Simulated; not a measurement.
# S2In4, r2SCAN: a self-consistent calculation at fixed positions

Program: an electronic-structure code (development build), plane waves with its own PAW datasets. The cell is a known structure type with other elements put in, then strained and with its atoms displaced. It was generated, and needn't be a real material.

## Input

Lengths are in Å, energies in eV and positions fractional. Keys for the starting density, mixing and convergence are left out.

```yaml
crystal:
  lattice:
    - [6.215491, -0.044833, 0.028866]
    - [-3.146572, 5.143025, -0.046618]
    - [0.037708, -0.048549, 8.036926]
  atoms:
    - { symbol: S, position: [0.324749, 0.68593, 0.234303] }
    - { symbol: S, position: [0.624798, 0.274068, 0.787524] }
    - { symbol: In, position: [0.043008, 0.003743, 0.948803] }
    - { symbol: In, position: [0.007383, 0.98841, 0.445033] }
    - { symbol: In, position: [0.657219, 0.355808, 0.318198] }
    - { symbol: In, position: [0.393536, 0.708428, 0.769043] }
kpoints:
  mp_grid: { grid: [4, 4, 3], shift: [0.0, 0.0, 0.5] }
magnetization:
  spin_polarized: false
scf:
  occupations: { method: fermi_dirac }
  lower_state_search: "off"
hamiltonian:
  pseudopotentials: { kind: paw }
  xc: r2scan
basis:
  ecutwfc: 500
```

## Result

- Free energy: -24256.7075 eV per cell, -4042.7846 eV per atom (its zero depends on the PAW datasets)
- Energy extrapolated to zero smearing: -24256.6956 eV per cell
- Valence electrons: 64
- k-points at the start of the run: 26
- Spin: not polarised

Electrons near each atom are the smooth valence density's integral over a sphere (radii in Å: S 1.32, In 1.40). The spheres may overlap, only waves up to 11 Å⁻¹ are summed, and the values aren't ionic charges.

| Atom | Electrons |
|---|---|
| S 1 | 4.97 |
| S 2 | 5.02 |
| In 3 | 11.16 |
| In 4 | 11.17 |
| In 5 | 11.16 |
| In 6 | 11.19 |

Long-wave Fourier components of the smooth valence density, as its integral over the cell times exp(-iG·r), in electrons:

| h k l | d, Å | Re | Im |
|---|---|---|---|
| 0 0 1 | 8.036 | -1.52 | 0.61 |
| 1 -1 0 | 5.348 | 7.05 | -4.27 |
| 1 0 0 | 5.279 | 0.88 | -1.95 |
| 0 1 0 | 5.120 | 8.89 | 2.04 |
| 1 -1 1 | 4.482 | -10.5 | 2.25 |
| 1 -1 -1 | 4.423 | 10.1 | 4.27 |
| 1 0 1 | 4.415 | 7.49 | -9.79 |
| 1 0 -1 | 4.409 | -7.08 | -1.68 |
| 0 1 -1 | 4.342 | 9.79 | -0.93 |
| 0 1 1 | 4.294 | -5.78 | 6.45 |
| 0 0 2 | 4.018 | -7.81 | 21.5 |
| 1 -1 2 | 3.235 | 27.8 | 2.08 |
| 1 0 2 | 3.200 | 20.5 | 3.43 |
| 1 0 -2 | 3.195 | 28.0 | -4.91 |

This state isn't known to be the ground state.
